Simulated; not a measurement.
# Ge11O24, r2SCAN: a self-consistent calculation at fixed positions

Program: an electronic-structure code (development build), plane waves with its own PAW datasets. The cell is a crystal's, with a point defect. It was generated, and needn't be a real material.

## Input

Lengths are in Å, energies in eV and positions fractional. Keys for the starting density, mixing and convergence are left out.

```yaml
crystal:
  lattice:
    - [4.36836702, 4.36836702, 0.0]
    - [-4.36836702, 4.36836702, 0.0]
    - [0.0, 0.0, 8.64936671]
  atoms:
    - { symbol: Ge, position: [0.0, 0.0, 0.333333333] }
    - { symbol: Ge, position: [0.0, 0.0, 0.666666667] }
    - { symbol: Ge, position: [0.5, 0.5, 0.0] }
    - { symbol: Ge, position: [0.5, 0.5, 0.333333333] }
    - { symbol: Ge, position: [0.5, 0.5, 0.666666667] }
    - { symbol: Ge, position: [0.5, 0.0, 0.166666667] }
    - { symbol: Ge, position: [0.5, 0.0, 0.5] }
    - { symbol: Ge, position: [0.5, 0.0, 0.833333333] }
    - { symbol: Ge, position: [0.0, 0.5, 0.166666667] }
    - { symbol: Ge, position: [0.0, 0.5, 0.5] }
    - { symbol: Ge, position: [0.0, 0.5, 0.833333333] }
    - { symbol: O, position: [0.304, 0.0, 0.0], spin: 0.1667 }
    - { symbol: O, position: [0.304, 0.0, 0.333333333] }
    - { symbol: O, position: [0.304, 0.0, 0.666666667] }
    - { symbol: O, position: [0.804, 0.5, 0.0] }
    - { symbol: O, position: [0.804, 0.5, 0.333333333] }
    - { symbol: O, position: [0.804, 0.5, 0.666666667] }
    - { symbol: O, position: [0.696, 0.0, 0.0], spin: 0.1667 }
    - { symbol: O, position: [0.696, 0.0, 0.333333333] }
    - { symbol: O, position: [0.696, 0.0, 0.666666667] }
    - { symbol: O, position: [0.196, 0.5, 0.0] }
    - { symbol: O, position: [0.196, 0.5, 0.333333333] }
    - { symbol: O, position: [0.196, 0.5, 0.666666667] }
    - { symbol: O, position: [0.5, 0.696, 0.166666667] }
    - { symbol: O, position: [0.5, 0.696, 0.5] }
    - { symbol: O, position: [0.5, 0.696, 0.833333333] }
    - { symbol: O, position: [0.0, 0.196, 0.166666667], spin: 0.1667 }
    - { symbol: O, position: [0.0, 0.196, 0.5] }
    - { symbol: O, position: [0.0, 0.196, 0.833333333], spin: 0.1667 }
    - { symbol: O, position: [0.5, 0.304, 0.166666667] }
    - { symbol: O, position: [0.5, 0.304, 0.5] }
    - { symbol: O, position: [0.5, 0.304, 0.833333333] }
    - { symbol: O, position: [0.0, 0.804, 0.166666667], spin: 0.1667 }
    - { symbol: O, position: [0.0, 0.804, 0.5] }
    - { symbol: O, position: [0.0, 0.804, 0.833333333], spin: 0.1667 }
kpoints:
  mp_grid: { grid: [3, 3, 2], shift: [0.5, 0.5, 0.5] }
magnetization:
  spin_polarized: true
scf:
  occupations: { method: gaussian, width: 0.0214 }
hamiltonian:
  pseudopotentials: { kind: paw }
  xc: r2scan
basis:
  ecutwfc: 500
total_charge: -3
```

## Result

- Free energy: -60939.1545 eV per cell, -1741.1187 eV per atom (its zero depends on the PAW datasets)
- Energy extrapolated to zero smearing: -60939.1545 eV per cell
- Valence electrons: 301
- k-points at the start of the run: 4
- Spin: collinear

Electrons near each atom are the smooth valence density's integral over a sphere (radii in Å: Ge 1.40, O 0.95). The spheres may overlap, only waves up to 11 Å⁻¹ are summed, and the values aren't ionic charges. The spin moments are the program's own, from other spheres that don't overlap.

| Atom | Electrons | Spin moment, μB |
|---|---|---|
| Ge 1 | 14.63 | 0.00 |
| Ge 2 | 14.63 | 0.00 |
| Ge 3 | 14.59 | 0.00 |
| Ge 4 | 14.63 | 0.00 |
| Ge 5 | 14.63 | 0.00 |
| Ge 6 | 14.61 | -0.01 |
| Ge 7 | 14.65 | 0.00 |
| Ge 8 | 14.61 | -0.01 |
| Ge 9 | 14.64 | 0.00 |
| Ge 10 | 14.62 | 0.00 |
| Ge 11 | 14.64 | 0.00 |
| O 12 | 5.67 | 0.36 |
| O 13 | 5.91 | 0.00 |
| O 14 | 5.91 | 0.00 |
| O 15 | 5.90 | 0.00 |
| O 16 | 5.91 | 0.00 |
| O 17 | 5.91 | 0.00 |
| O 18 | 5.67 | 0.36 |
| O 19 | 5.91 | 0.00 |
| O 20 | 5.91 | 0.00 |
| O 21 | 5.90 | 0.00 |
| O 22 | 5.91 | 0.00 |
| O 23 | 5.91 | 0.00 |
| O 24 | 5.90 | 0.00 |
| O 25 | 5.91 | 0.00 |
| O 26 | 5.90 | 0.00 |
| O 27 | 5.76 | 0.06 |
| O 28 | 5.91 | 0.00 |
| O 29 | 5.76 | 0.06 |
| O 30 | 5.90 | 0.00 |
| O 31 | 5.91 | 0.00 |
| O 32 | 5.90 | 0.00 |
| O 33 | 5.76 | 0.06 |
| O 34 | 5.91 | 0.00 |
| O 35 | 5.76 | 0.06 |

Long-wave Fourier components of the smooth valence density, as its integral over the cell times exp(-iG·r), in electrons:

| h k l | d, Å | Re | Im |
|---|---|---|---|
| 0 0 1 | 8.649 | -12.7 | 0.00 |
| 0 1 0 | 6.178 | -12.1 | 0.00 |
| 1 0 0 | 6.178 | -11.7 | 0.00 |
| 0 1 1 | 5.027 | -11.5 | 0.00 |
| 0 1 -1 | 5.027 | -11.5 | 0.00 |
| 1 0 1 | 5.027 | -11.4 | 0.00 |
| 1 0 -1 | 5.027 | -11.4 | 0.00 |
| 1 1 0 | 4.368 | -11.0 | 0.00 |
| 1 -1 0 | 4.368 | -11.0 | 0.00 |
| 0 0 2 | 4.325 | -11.2 | 0.00 |
| 1 1 1 | 3.899 | -10.6 | 0.00 |
| 1 1 -1 | 3.899 | -10.6 | 0.00 |
| 1 -1 1 | 3.899 | -10.6 | 0.00 |
| 1 -1 -1 | 3.899 | -10.6 | 0.00 |

This state isn't known to be the ground state.
